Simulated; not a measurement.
# NBrSr2, PBE: a self-consistent calculation at fixed positions

Program: an electronic-structure code (development build), plane waves with its own PAW datasets. The cell is a known structure type with other elements put in, at an estimated volume. It was generated, and needn't be a real material.

## Input

Lengths are in Å, energies in eV and positions fractional. Keys for the starting density, mixing and convergence are left out.

```yaml
crystal:
  lattice:
    - [1.962376, 3.398929, 0.0]
    - [-1.962376, 3.398929, 0.0]
    - [0.0, -2.265952, 7.030662]
  atoms:
    - { symbol: "N", position: [0.5, 0.5, 0.5], spin: 0.25 }
    - { symbol: Br, position: [0.0, 0.0, 0.0], spin: 0.25 }
    - { symbol: Sr, position: [0.2308, 0.2308, 0.6924], spin: 0.25 }
    - { symbol: Sr, position: [0.7692, 0.7692, 0.3076], spin: 0.25 }
kpoints:
  mp_grid: { grid: [5, 5, 3], shift: [0.5, 0.5, 0.5] }
magnetization:
  spin_polarized: true
scf:
  occupations: { method: fermi_dirac, width: 0.0643 }
hamiltonian:
  pseudopotentials: { kind: paw }
  xc: pbe
basis:
  ecutwfc: 420
total_charge: 1.0
```

## Result

- Free energy: -10268.3099 eV per cell, -2567.0775 eV per atom (its zero depends on the PAW datasets)
- Energy extrapolated to zero smearing: -10268.2945 eV per cell
- Valence electrons: 31
- k-points at the start of the run: 24
- Spin: collinear
- Total spin moment of the cell: about 1.0 μB

Electrons near each atom are the smooth valence density's integral over a sphere (radii in Å: N 1.02, Br 1.40, Sr 1.40). The spheres may overlap, only waves up to 11 Å⁻¹ are summed, and the values aren't ionic charges. The spin moments are the program's own, from other spheres that don't overlap.

| Atom | Electrons | Spin moment, μB |
|---|---|---|
| N 1 | 4.54 | 0.81 |
| Br 2 | 6.09 | 0.01 |
| Sr 3 | 8.03 | 0.02 |
| Sr 4 | 8.03 | 0.02 |

Long-wave Fourier components of the smooth valence density, as its integral over the cell times exp(-iG·r), in electrons:

| h k l | d, Å | Re | Im |
|---|---|---|---|
| 0 0 1 | 7.031 | -4.68 | 0.00 |
| 0 0 2 | 3.515 | -0.39 | 0.00 |
| 1 0 0 | 3.356 | 0.99 | 0.00 |
| 0 1 0 | 3.356 | 0.99 | 0.00 |
| 1 1 -1 | 3.356 | 0.99 | 0.00 |
| 1 0 -1 | 3.235 | -2.94 | 0.00 |
| 0 1 -1 | 3.235 | -2.94 | 0.00 |
| 1 1 0 | 3.235 | -2.94 | 0.00 |
| 1 0 1 | 2.857 | 13.7 | 0.00 |
| 0 1 1 | 2.857 | 13.7 | 0.00 |
| 1 1 -2 | 2.857 | 13.7 | 0.00 |
| 1 0 -2 | 2.647 | 3.61 | 0.00 |
| 0 1 -2 | 2.647 | 3.61 | 0.00 |
| 1 1 1 | 2.647 | 3.62 | 0.00 |

This state isn't known to be the ground state.
